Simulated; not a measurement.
# Sr2GaTaO6, r2SCAN: a self-consistent calculation at fixed positions

Program: an electronic-structure code (development build), plane waves with its own PAW datasets. The cell is a slab in vacuum. It was generated, and needn't be a real material.

## Input

Lengths are in Å, energies in eV and positions fractional. Keys for the starting density, mixing and convergence are left out.

```yaml
crystal:
  lattice:
    - [5.661999, 0.0, 0.0]
    - [2.874988, -5.128247, 0.0]
    - [0.0, 0.0, 20.49241048]
  atoms:
    - { symbol: Sr, position: [0.609651, 0.606597, 0.47106775] }
    - { symbol: Sr, position: [0.006633, 0.898563, 0.56379726] }
    - { symbol: Ga, position: [0.954875, 0.960007, 0.41478771] }
    - { symbol: Ta, position: [0.282263, 0.300499, 0.52704185] }
    - { symbol: O, position: [0.100595, 0.647435, 0.46750096] }
    - { symbol: O, position: [0.457728, 0.992092, 0.58521229] }
    - { symbol: O, position: [0.137645, 0.087995, 0.46747956] }
    - { symbol: O, position: [0.971913, 0.455787, 0.58345901] }
    - { symbol: O, position: [0.474842, 0.450155, 0.58400275] }
    - { symbol: O, position: [0.623344, 0.092515, 0.47208469] }
kpoints:
  mp_grid: { grid: [4, 4, 1], shift: [0.0, 0.5, 0.0] }
magnetization:
  spin_polarized: false
scf:
  occupations: { method: methfessel_paxton, width: 0.0349 }
  lower_state_search: "off"
hamiltonian:
  pseudopotentials: { kind: paw }
  xc: r2scan
efield:
  axis: 3
  dipole_correction: true
basis:
  ecutwfc: 500
```

## Result

- Free energy: -24261.7729 eV per cell, -2426.1773 eV per atom (its zero depends on the PAW datasets)
- Energy extrapolated to zero smearing: -24261.7724 eV per cell
- Valence electrons: 82
- k-points at the start of the run: 8
- Spin: not polarised

Electrons near each atom are the smooth valence density's integral over a sphere (radii in Å: Sr 1.40, Ga 1.40, Ta 1.40, O 0.95). The spheres may overlap, only waves up to 11 Å⁻¹ are summed, and the values aren't ionic charges.

| Atom | Electrons |
|---|---|
| Sr 1 | 7.94 |
| Sr 2 | 8.06 |
| Ga 3 | 12.41 |
| Ta 4 | 11.60 |
| O 5 | 5.73 |
| O 6 | 5.55 |
| O 7 | 5.71 |
| O 8 | 5.60 |
| O 9 | 5.54 |
| O 10 | 5.69 |

Long-wave Fourier components of the smooth valence density, as its integral over the cell times exp(-iG·r), in electrons:

| h k l | d, Å | Re | Im |
|---|---|---|---|
| 0 0 1 | 20.492 | -75.3 | 3.36 |
| 0 0 2 | 10.246 | 57.2 | -5.28 |
| 0 0 3 | 6.831 | -33.2 | 4.79 |
| 0 1 0 | 5.128 | 8.79 | -2.37 |
| 0 0 4 | 5.123 | 9.95 | -1.74 |
| 0 1 1 | 4.975 | -4.22 | -3.97 |
| 0 1 -1 | 4.975 | -10.8 | 9.08 |
| 1 1 0 | 4.975 | 2.67 | 11.3 |
| 1 0 0 | 4.939 | 8.93 | -7.12 |
| 1 1 1 | 4.834 | -0.50 | -17.2 |
| 1 1 -1 | 4.834 | -2.98 | -3.47 |
| 1 0 1 | 4.801 | -3.85 | 1.25 |
| 1 0 -1 | 4.801 | -11.4 | 12.9 |
| 0 1 2 | 4.586 | -1.69 | 7.90 |

This state isn't known to be the ground state.
